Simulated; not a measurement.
# S4Cr3, r2SCAN +U: a self-consistent calculation at fixed positions

Program: an electronic-structure code (development build), plane waves with its own PAW datasets. The cell is a known structure type with other elements put in, then strained and with its atoms displaced. It was generated, and needn't be a real material.

## Input

Lengths are in Å, energies in eV and positions fractional. Keys for the starting density, mixing and convergence are left out.

```yaml
crystal:
  lattice:
    - [-0.017378, 3.411138, 0.006276]
    - [2.766539, -1.709717, 5.552372]
    - [5.875838, -0.030339, -0.022145]
  atoms:
    - { symbol: S, position: [0.885408, 0.753129, 0.48411] }
    - { symbol: S, position: [0.096996, 0.287278, 0.5337] }
    - { symbol: Cr, position: [0.32204, 0.494684, 0.762954], spin: 3.0 }
    - { symbol: Cr, position: [0.796885, 0.554919, 0.214636], spin: 3.0 }
    - { symbol: S, position: [0.310426, 0.718986, 0.953501] }
    - { symbol: S, position: [0.606331, 0.246675, 0.043687] }
    - { symbol: Cr, position: [0.456158, 0.97927, 0.495733], spin: 3.0 }
kpoints:
  mp_grid: { grid: [6, 3, 4], shift: [0.5, 0.5, 0.5] }
magnetization:
  spin_polarized: true
scf:
  occupations: { method: gaussian, width: 0.0709 }
hamiltonian:
  pseudopotentials: { kind: paw }
  xc: r2scan
  hubbard:
    projectors: all-electron-ortho-atomic
    sites:
      - { species: Cr, l: d, u_eff: 5.27 }
      - { species: S, l: p, u_eff: 0.0 }
    v: [{ species: [Cr, S], l: [d, p], v: 0.96, r_cut: 2.465 }]
basis:
  ecutwfc: 500
```

## Result

- Free energy: -13769.1879 eV per cell, -1967.0268 eV per atom (its zero depends on the PAW datasets)
- Energy extrapolated to zero smearing: -13769.1869 eV per cell
- Valence electrons: 66
- k-points at the start of the run: 36
- Spin: collinear
- Total spin moment of the cell: about 10.0 μB

Electrons near each atom are the smooth valence density's integral over a sphere (radii in Å: S 1.32, Cr 1.40). The spheres may overlap, only waves up to 11 Å⁻¹ are summed, and the values aren't ionic charges. The spin moments are the program's own, from other spheres that don't overlap.

| Atom | Electrons | Spin moment, μB |
|---|---|---|
| S 1 | 5.82 | -0.15 |
| S 2 | 5.54 | -0.16 |
| Cr 3 | 13.89 | 2.91 |
| Cr 4 | 13.65 | 2.86 |
| S 5 | 5.83 | -0.16 |
| S 6 | 5.52 | -0.23 |
| Cr 7 | 13.55 | 3.16 |

Long-wave Fourier components of the smooth valence density, as the integral over the cell of the density times exp(-iG·r), in electrons:

| h k l | d, Å | Re | Im |
|---|---|---|---|
| 0 1 0 | 5.566 | -13.3 | 5.24 |
| 0 0 1 | 5.273 | -8.51 | 0.54 |
| 0 1 1 | 5.118 | -11.8 | -2.75 |
| 1 0 0 | 3.265 | -9.66 | -2.85 |
| 1 -1 0 | 3.258 | -5.95 | -2.63 |
| 0 1 -1 | 3.189 | -15.2 | 0.59 |
| 0 2 1 | 3.087 | -13.1 | -4.45 |
| 1 -1 -1 | 2.962 | 22.2 | -4.99 |
| 1 0 1 | 2.937 | 20.7 | -3.13 |
| 0 1 2 | 2.936 | 22.3 | 1.58 |
| 0 2 0 | 2.783 | 15.6 | -2.54 |
| 1 0 -1 | 2.639 | -13.9 | 8.29 |
| 0 0 2 | 2.636 | -0.14 | -2.19 |
| 1 -1 1 | 2.613 | -13.2 | 2.87 |

This state isn't known to be the ground state.
